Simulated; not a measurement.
# S8Sn4Ho4, PBE: a self-consistent calculation at fixed positions

Program: an electronic-structure code (development build), plane waves with its own PAW datasets. The cell is a known structure type with other elements put in, then strained and with its atoms displaced. It was generated, and needn't be a real material.

## Input

Lengths are in Å, energies in eV and positions fractional. Keys for the starting density, mixing and convergence are left out.

```yaml
crystal:
  lattice:
    - [5.761812, -0.182167, 0.069484]
    - [-0.363437, 11.545772, 0.212891]
    - [-0.654853, 0.131463, 5.783014]
  atoms:
    - { symbol: S, position: [0.124728, 0.142186, 0.289298] }
    - { symbol: S, position: [0.916667, 0.630816, 0.198363] }
    - { symbol: S, position: [0.852167, 0.876549, 0.704633] }
    - { symbol: S, position: [0.125725, 0.372905, 0.764069] }
    - { symbol: S, position: [0.5459, 0.332062, 0.377537] }
    - { symbol: S, position: [0.438961, 0.855678, 0.134679] }
    - { symbol: S, position: [0.459481, 0.660059, 0.592393] }
    - { symbol: S, position: [0.571621, 0.17767, 0.885885] }
    - { symbol: Sn, position: [0.550689, 0.115711, 0.328789] }
    - { symbol: Sn, position: [0.445993, 0.644674, 0.174078] }
    - { symbol: Sn, position: [0.45575, 0.859749, 0.686059] }
    - { symbol: Sn, position: [0.546969, 0.379001, 0.832529] }
    - { symbol: Ho, position: [0.08378, 0.386837, 0.251243] }
    - { symbol: Ho, position: [0.951715, 0.88281, 0.24007] }
    - { symbol: Ho, position: [0.94774, 0.626804, 0.742908] }
    - { symbol: Ho, position: [0.096699, 0.097991, 0.773833] }
kpoints:
  mp_grid: { grid: [3, 2, 3], shift: [0.0, 0.0, 0.5] }
magnetization:
  spin_polarized: false
scf:
  occupations: { method: fermi_dirac }
  lower_state_search: "off"
hamiltonian:
  pseudopotentials: { kind: paw }
  xc: pbe
basis:
  ecutwfc: 420
```

## Result

- Free energy: -76598.8120 eV per cell, -4787.4257 eV per atom (its zero depends on the PAW datasets)
- Energy extrapolated to zero smearing: -76597.3736 eV per cell
- Valence electrons: 188
- k-points at the start of the run: 10
- Spin: not polarised

Electrons near each atom are the smooth valence density's integral over a sphere (radii in Å: S 1.32, Sn 1.40, Ho 1.40). The spheres may overlap, only waves up to 11 Å⁻¹ are summed, and the values aren't ionic charges.

| Atom | Electrons |
|---|---|
| S 1 | 5.39 |
| S 2 | 5.36 |
| S 3 | 5.52 |
| S 4 | 5.39 |
| S 5 | 5.35 |
| S 6 | 5.40 |
| S 7 | 5.47 |
| S 8 | 5.42 |
| Sn 9 | 12.22 |
| Sn 10 | 12.28 |
| Sn 11 | 12.44 |
| Sn 12 | 12.33 |
| Ho 13 | 18.89 |
| Ho 14 | 18.91 |
| Ho 15 | 18.91 |
| Ho 16 | 18.89 |

Long-wave Fourier components of the smooth valence density, as its integral over the cell times exp(-iG·r), in electrons:

| h k l | d, Å | Re | Im |
|---|---|---|---|
| 0 1 0 | 11.522 | 2.52 | 4.72 |
| 0 0 1 | 5.787 | 2.65 | -0.91 |
| 0 2 0 | 5.761 | -3.11 | 1.77 |
| 1 0 0 | 5.726 | 16.1 | -8.31 |
| 0 1 1 | 5.253 | -8.19 | -1.15 |
| 1 -1 0 | 5.252 | 12.8 | -3.11 |
| 0 1 -1 | 5.094 | -4.65 | -1.19 |
| 1 1 0 | 5.012 | -13.3 | 3.25 |
| 1 0 -1 | 4.287 | 3.82 | 0.20 |
| 1 -2 0 | 4.186 | 16.8 | -1.64 |
| 0 2 1 | 4.163 | 22.5 | 1.81 |
| 1 -1 -1 | 4.117 | -14.1 | -5.24 |
| 0 2 -1 | 4.007 | -21.0 | -1.23 |
| 1 2 0 | 3.947 | 14.7 | -2.79 |

This state isn't known to be the ground state.
